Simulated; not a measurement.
# RhCr2, LDA: a self-consistent calculation at fixed positions

Program: an electronic-structure code (development build), plane waves with its own PAW datasets. The cell is a known structure type with other elements put in, at an estimated volume. It was generated, and needn't be a real material.

## Input

Lengths are in Å, energies in eV and positions fractional. Keys for the starting density, mixing and convergence are left out.

```yaml
crystal:
  lattice:
    - [0.0, 2.57256768, 2.57256768]
    - [2.57256768, 0.0, 2.57256768]
    - [2.57256768, 2.57256768, 0.0]
  atoms:
    - { symbol: Rh, position: [0.0, 0.0, 0.0] }
    - { symbol: Cr, position: [0.25, 0.25, 0.25] }
    - { symbol: Cr, position: [0.75, 0.75, 0.75] }
kpoints:
  mp_grid: { grid: [6, 6, 6], shift: [0.0, 0.0, 0.0] }
magnetization:
  spin_polarized: false
scf:
  occupations: { method: fermi_dirac }
  lower_state_search: "off"
hamiltonian:
  pseudopotentials: { kind: paw }
  xc: lda
basis:
  ecutwfc: 420
```

## Result

- Free energy: -12920.3455 eV per cell, -4306.7818 eV per atom (its zero depends on the PAW datasets)
- Energy extrapolated to zero smearing: -12920.2857 eV per cell
- Valence electrons: 45
- k-points at the start of the run: 16
- Spin: not polarised

Electrons near each atom are the smooth valence density's integral over a sphere (radii in Å: Rh 1.40, Cr 1.40). The spheres may overlap, only waves up to 11 Å⁻¹ are summed, and the values aren't ionic charges.

| Atom | Electrons |
|---|---|
| Rh 1 | 17.78 |
| Cr 2 | 14.81 |
| Cr 3 | 14.81 |

Long-wave Fourier components of the smooth valence density, as its integral over the cell times exp(-iG·r), in electrons:

| h k l | d, Å | Re | Im |
|---|---|---|---|
| 0 0 1 | 2.970 | 10.6 | 0.00 |
| 0 1 0 | 2.970 | 10.6 | 0.00 |
| 1 0 0 | 2.970 | 10.6 | 0.00 |
| 1 1 1 | 2.970 | 10.6 | 0.00 |
| 0 1 1 | 2.573 | -7.63 | 0.00 |
| 1 0 1 | 2.573 | -7.63 | 0.00 |
| 1 1 0 | 2.573 | -7.63 | 0.00 |
| 1 2 1 | 1.819 | 17.4 | 0.00 |
| 2 1 1 | 1.819 | 17.4 | 0.00 |
| 0 1 -1 | 1.819 | 17.4 | 0.00 |
| 1 0 -1 | 1.819 | 17.4 | 0.00 |
| 1 1 2 | 1.819 | 17.4 | 0.00 |
| 1 -1 0 | 1.819 | 17.4 | 0.00 |
| 0 1 2 | 1.551 | 3.97 | 0.00 |

This state isn't known to be the ground state.
